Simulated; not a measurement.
# Ga2Ca2N2F, PBE: a self-consistent calculation at fixed positions

Program: an electronic-structure code (development build), plane waves with its own PAW datasets. The cell is a crystal's, with a point defect. It was generated, and needn't be a real material.

## Input

Lengths are in Å, energies in eV and positions fractional. Keys for the starting density, mixing and convergence are left out.

```yaml
crystal:
  lattice:
    - [3.740376, 0.016221, -0.122863]
    - [0.016221, 3.707516, 0.039771]
    - [-0.260113, 0.084198, 7.995249]
  atoms:
    - { symbol: Ga, position: [0.993245, 0.478176, 0.110924] }
    - { symbol: Ga, position: [0.535198, 0.972851, 0.917288] }
    - { symbol: Ca, position: [0.060709, 0.496874, 0.657493] }
    - { symbol: Ca, position: [0.526308, 0.986504, 0.354697] }
    - { symbol: "N", position: [0.995148, 0.473283, 0.342675] }
    - { symbol: "N", position: [0.500779, 0.94087, 0.687035] }
    - { symbol: F, position: [0.574712, 0.524171, 0.975803] }
kpoints:
  mp_grid: { grid: [5, 5, 3], shift: [0.0, 0.0, 0.0] }
magnetization:
  spin_polarized: true
scf:
  occupations: { method: fermi_dirac, width: 0.133 }
hamiltonian:
  pseudopotentials: { kind: paw }
  xc: pbe
total_charge: 1
basis:
  ecutwfc: 420
```

## Result

- Free energy: -12785.6398 eV per cell, -1826.5200 eV per atom (its zero depends on the PAW datasets)
- Energy extrapolated to zero smearing: -12785.5792 eV per cell
- Valence electrons: 62
- k-points at the start of the run: 38
- Spin: collinear, with every site's spin moment under 0.01 μB

Electrons near each atom are the smooth valence density's integral over a sphere (radii in Å: Ga 1.40, Ca 1.40, N 1.02, F 0.96). The spheres may overlap, only waves up to 11 Å⁻¹ are summed, and the values aren't ionic charges.

| Atom | Electrons |
|---|---|
| Ga 1 | 12.49 |
| Ga 2 | 12.96 |
| Ca 3 | 8.43 |
| Ca 4 | 8.38 |
| N 5 | 4.70 |
| N 6 | 4.72 |
| F 7 | 6.86 |

Long-wave Fourier components of the smooth valence density, as its integral over the cell times exp(-iG·r), in electrons:

| h k l | d, Å | Re | Im |
|---|---|---|---|
| 0 0 1 | 7.981 | 11.5 | 0.09 |
| 0 0 2 | 3.990 | 3.52 | 1.70 |
| 1 0 0 | 3.734 | -5.35 | 3.98 |
| 0 1 0 | 3.707 | -5.96 | 2.39 |
| 1 0 -1 | 3.471 | -7.47 | 14.1 |
| 0 1 1 | 3.390 | -7.28 | 7.15 |
| 0 1 -1 | 3.334 | -1.10 | -5.54 |
| 1 0 1 | 3.300 | -4.11 | -3.49 |
| 1 0 -2 | 2.820 | -2.02 | 25.4 |
| 0 1 2 | 2.746 | -3.94 | 19.5 |
| 0 1 -2 | 2.687 | -0.19 | -18.2 |
| 0 0 3 | 2.660 | 16.3 | 0.43 |
| 1 1 0 | 2.644 | -28.0 | -3.55 |
| 1 0 2 | 2.642 | -11.1 | -17.2 |

This state isn't known to be the ground state.
